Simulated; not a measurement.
# Cu2O2, a composed functional: a self-consistent calculation at fixed positions

Program: an electronic-structure code (development build), plane waves with its own PAW datasets. The cell matches entry 9015841 of the Crystallography Open Database, at 1.000 times its volume per atom.

## Input

Lengths are in Å, energies in eV and positions fractional. Keys for the starting density, mixing and convergence are left out.

```yaml
crystal:
  lattice:
    - [2.342183, 1.739587, 0.0]
    - [2.342183, -1.739587, 0.0]
    - [0.773224, 0.0, -5.062753]
  atoms:
    - { symbol: Cu, position: [0.5, 0.0, 0.0] }
    - { symbol: Cu, position: [0.0, 0.5, 0.5] }
    - { symbol: O, position: [0.4469, 0.5531, 0.75] }
    - { symbol: O, position: [0.5531, 0.4469, 0.25] }
kpoints:
  mp_grid: { grid: [6, 6, 4], shift: [0.0, 0.0, 0.0] }
magnetization:
  spin_polarized: false
scf:
  occupations: { method: fermi_dirac }
  lower_state_search: "off"
hamiltonian:
  pseudopotentials: { kind: paw }
  xc: { exchange: r2scan, correlation: pbe }
basis:
  ecutwfc: 500
```

## Result

- Free energy: -14396.1347 eV per cell, -3599.0337 eV per atom (its zero depends on the PAW datasets)
- Energy extrapolated to zero smearing: -14396.1004 eV per cell
- Valence electrons: 50
- k-points at the start of the run: 47
- Spin: not polarised

Electrons near each atom are the smooth valence density's integral over a sphere (radii in Å: Cu 1.40, O 0.95). The spheres may overlap, only waves up to 11 Å⁻¹ are summed, and the values aren't ionic charges.

| Atom | Electrons |
|---|---|
| Cu 1 | 19.08 |
| Cu 2 | 19.08 |
| O 3 | 5.71 |
| O 4 | 5.71 |

Long-wave Fourier components of the smooth valence density, as its integral over the cell times exp(-iG·r), in electrons:

| h k l | d, Å | Re | Im |
|---|---|---|---|
| 0 1 0 | 2.782 | -7.95 | 0.00 |
| 1 0 0 | 2.782 | -7.95 | 0.00 |
| 0 1 1 | 2.537 | 24.1 | 0.00 |
| 1 0 1 | 2.537 | -24.1 | 0.00 |
| 0 0 2 | 2.531 | 18.8 | 0.00 |
| 0 1 -1 | 2.350 | 27.9 | 0.00 |
| 1 0 -1 | 2.350 | -27.9 | 0.00 |
| 1 1 0 | 2.315 | -18.1 | 0.00 |
| 0 1 2 | 1.963 | 5.55 | 0.00 |
| 1 0 2 | 1.963 | 5.55 | 0.00 |
| 1 1 2 | 1.853 | -26.9 | 0.00 |
| 0 1 -2 | 1.793 | 4.85 | 0.00 |
| 1 0 -2 | 1.793 | 4.85 | 0.00 |
| 1 -1 0 | 1.740 | -16.5 | 0.00 |

This state isn't known to be the ground state.
